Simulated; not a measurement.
# Tl2Ba3Cr2O5, LDA +U: a self-consistent calculation at fixed positions

Program: an electronic-structure code (development build), plane waves with its own PAW datasets. The cell is a known structure type with other elements put in, then strained and with its atoms displaced. It was generated, and needn't be a real material.

## Input

Lengths are in Å, energies in eV and positions fractional. Keys for the starting density, mixing and convergence are left out.

```yaml
crystal:
  lattice:
    - [-0.023657, 4.147429, -0.060222]
    - [4.104686, -0.023657, -0.012583]
    - [2.077206, 2.237482, -12.130277]
  atoms:
    - { symbol: Tl, position: [0.600638, 0.592369, 0.83228] }
    - { symbol: Tl, position: [0.405287, 0.398932, 0.182121] }
    - { symbol: Ba, position: [0.97794, 0.005252, 0.998706] }
    - { symbol: Ba, position: [0.156299, 0.10336, 0.678186] }
    - { symbol: Ba, position: [0.810065, 0.836591, 0.322198] }
    - { symbol: Cr, position: [0.715578, 0.741996, 0.575015] }
    - { symbol: Cr, position: [0.356991, 0.317731, 0.415163] }
    - { symbol: O, position: [0.494048, 0.476026, 0.005267] }
    - { symbol: O, position: [0.58131, 0.080459, 0.802505] }
    - { symbol: O, position: [0.094805, 0.570786, 0.821951] }
    - { symbol: O, position: [0.373058, 0.859221, 0.169485] }
    - { symbol: O, position: [0.932733, 0.419911, 0.176162] }
kpoints:
  mp_grid: { grid: [5, 5, 2], shift: [0.0, 0.5, 0.5] }
magnetization:
  spin_polarized: false
scf:
  occupations: { method: fermi_dirac, width: 0.0136 }
  lower_state_search: "off"
hamiltonian:
  pseudopotentials: { kind: paw }
  xc: lda
  hubbard:
    projectors: all-electron-ortho-atomic
    sites: [{ species: Cr, l: d, u_eff: 4.87 }]
basis:
  ecutwfc: 420
```

## Result

- Free energy: -49037.6601 eV per cell, -4086.4717 eV per atom (its zero depends on the PAW datasets)
- Energy extrapolated to zero smearing: -49037.6592 eV per cell
- Valence electrons: 114
- k-points at the start of the run: 25
- Spin: not polarised

Electrons near each atom are the smooth valence density's integral over a sphere (radii in Å: Tl 1.40, Ba 1.40, Cr 1.40, O 0.95). The spheres may overlap, only waves up to 11 Å⁻¹ are summed, and the values aren't ionic charges.

| Atom | Electrons |
|---|---|
| Tl 1 | 11.89 |
| Tl 2 | 12.04 |
| Ba 3 | 7.36 |
| Ba 4 | 7.52 |
| Ba 5 | 7.51 |
| Cr 6 | 13.04 |
| Cr 7 | 13.11 |
| O 8 | 5.65 |
| O 9 | 5.70 |
| O 10 | 5.69 |
| O 11 | 5.71 |
| O 12 | 5.68 |

Eigenvalues of the Hubbard occupation matrices (for one spin):

- Cr 6 3d: 0.02 0.03 0.89 0.92 0.92
- Cr 7 3d: 0.03 0.04 0.88 0.92 0.92

Long-wave Fourier components of the smooth valence density, as its integral over the cell times exp(-iG·r), in electrons:

| h k l | d, Å | Re | Im |
|---|---|---|---|
| 0 0 1 | 12.090 | 4.54 | -0.91 |
| 0 0 2 | 6.045 | -9.66 | 0.35 |
| 1 0 1 | 4.106 | -10.9 | -0.03 |
| 1 0 0 | 4.067 | -17.9 | 1.52 |
| 0 1 1 | 4.051 | -16.7 | 3.45 |
| 0 1 0 | 4.042 | -13.9 | 2.13 |
| 0 0 3 | 4.030 | -17.5 | -0.98 |
| 1 0 2 | 3.731 | 1.05 | -1.67 |
| 0 1 2 | 3.667 | 6.81 | -4.27 |
| 0 1 -1 | 3.648 | 4.54 | -6.01 |
| 1 0 -1 | 3.644 | 11.1 | -4.96 |
| 1 0 3 | 3.194 | -3.72 | 5.43 |
| 0 1 3 | 3.139 | -1.77 | -2.60 |
| 0 1 -2 | 3.119 | -4.88 | 5.35 |

This state isn't known to be the ground state.
